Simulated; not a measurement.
# Sn4Fe4, PBE0: a self-consistent calculation at fixed positions

Program: an electronic-structure code (development build), plane waves with its own PAW datasets. The cell is a known structure type with other elements put in, at an estimated volume. It was generated, and needn't be a real material.

## Input

Lengths are in Å, energies in eV and positions fractional. Keys for the starting density, mixing and convergence are left out.

```yaml
crystal:
  lattice:
    - [5.016213, 0.0, 0.0]
    - [0.0, 5.016213, 0.0]
    - [0.0, 0.0, 5.016213]
  atoms:
    - { symbol: Sn, position: [0.842, 0.842, 0.842] }
    - { symbol: Sn, position: [0.658, 0.158, 0.342] }
    - { symbol: Sn, position: [0.342, 0.658, 0.158] }
    - { symbol: Sn, position: [0.158, 0.342, 0.658] }
    - { symbol: Fe, position: [0.135, 0.135, 0.135] }
    - { symbol: Fe, position: [0.365, 0.865, 0.635] }
    - { symbol: Fe, position: [0.635, 0.365, 0.865] }
    - { symbol: Fe, position: [0.865, 0.635, 0.365] }
kpoints:
  mp_grid: { grid: [2, 2, 2], shift: [0, 0, 0] }
magnetization:
  spin_polarized: false
scf:
  occupations: { method: fermi_dirac }
hamiltonian:
  pseudopotentials: { kind: paw }
  xc: pbe0
basis:
  ecutwfc: 420
```

## Result

The hybrid ran on the mesh above. Its free energy and density were then corrected to a 4×4×4 mesh, by adding the change that a PBE run showed between the two meshes.

- Free energy: -42020.2130 eV per cell, -5252.5266 eV per atom (its zero depends on the PAW datasets)
- Valence electrons: 120
- k-points at the start of the run: 4
- Spin: not polarised

Electrons near each atom are the smooth valence density's integral over a sphere (radii in Å: Sn 1.40, Fe 1.40). The spheres may overlap, only waves up to 11 Å⁻¹ are summed, and the values aren't ionic charges.

| Atom | Electrons |
|---|---|
| Sn 1 | 12.49 |
| Sn 2 | 12.49 |
| Sn 3 | 12.49 |
| Sn 4 | 12.49 |
| Fe 5 | 15.81 |
| Fe 6 | 15.81 |
| Fe 7 | 15.81 |
| Fe 8 | 15.81 |

Long-wave Fourier components of the smooth valence density, as the integral over the cell of the density times exp(-iG·r), in electrons:

| h k l | d, Å | Re | Im |
|---|---|---|---|
| 0 1 1 | 3.547 | 0.00 | -7.97 |
| 0 1 -1 | 3.547 | 0.00 | -7.97 |
| 1 0 1 | 3.547 | 0.00 | -7.97 |
| 1 0 -1 | 3.547 | 0.00 | 7.97 |
| 1 1 0 | 3.547 | 0.00 | -7.97 |
| 1 -1 0 | 3.547 | 0.00 | -7.97 |
| 1 1 1 | 2.896 | 18.1 | 0.35 |
| 1 1 -1 | 2.896 | 18.1 | -0.35 |
| 1 -1 1 | 2.896 | 18.1 | -0.35 |
| 1 -1 -1 | 2.896 | 18.1 | 0.35 |
| 0 0 2 | 2.508 | -16.1 | 0.00 |
| 0 2 0 | 2.508 | -16.1 | 0.00 |
| 2 0 0 | 2.508 | -16.1 | 0.00 |
| 0 1 2 | 2.243 | 0.00 | -12.3 |

This state isn't known to be the ground state. Spin polarisation was switched off, and a magnetic state may lie much lower.
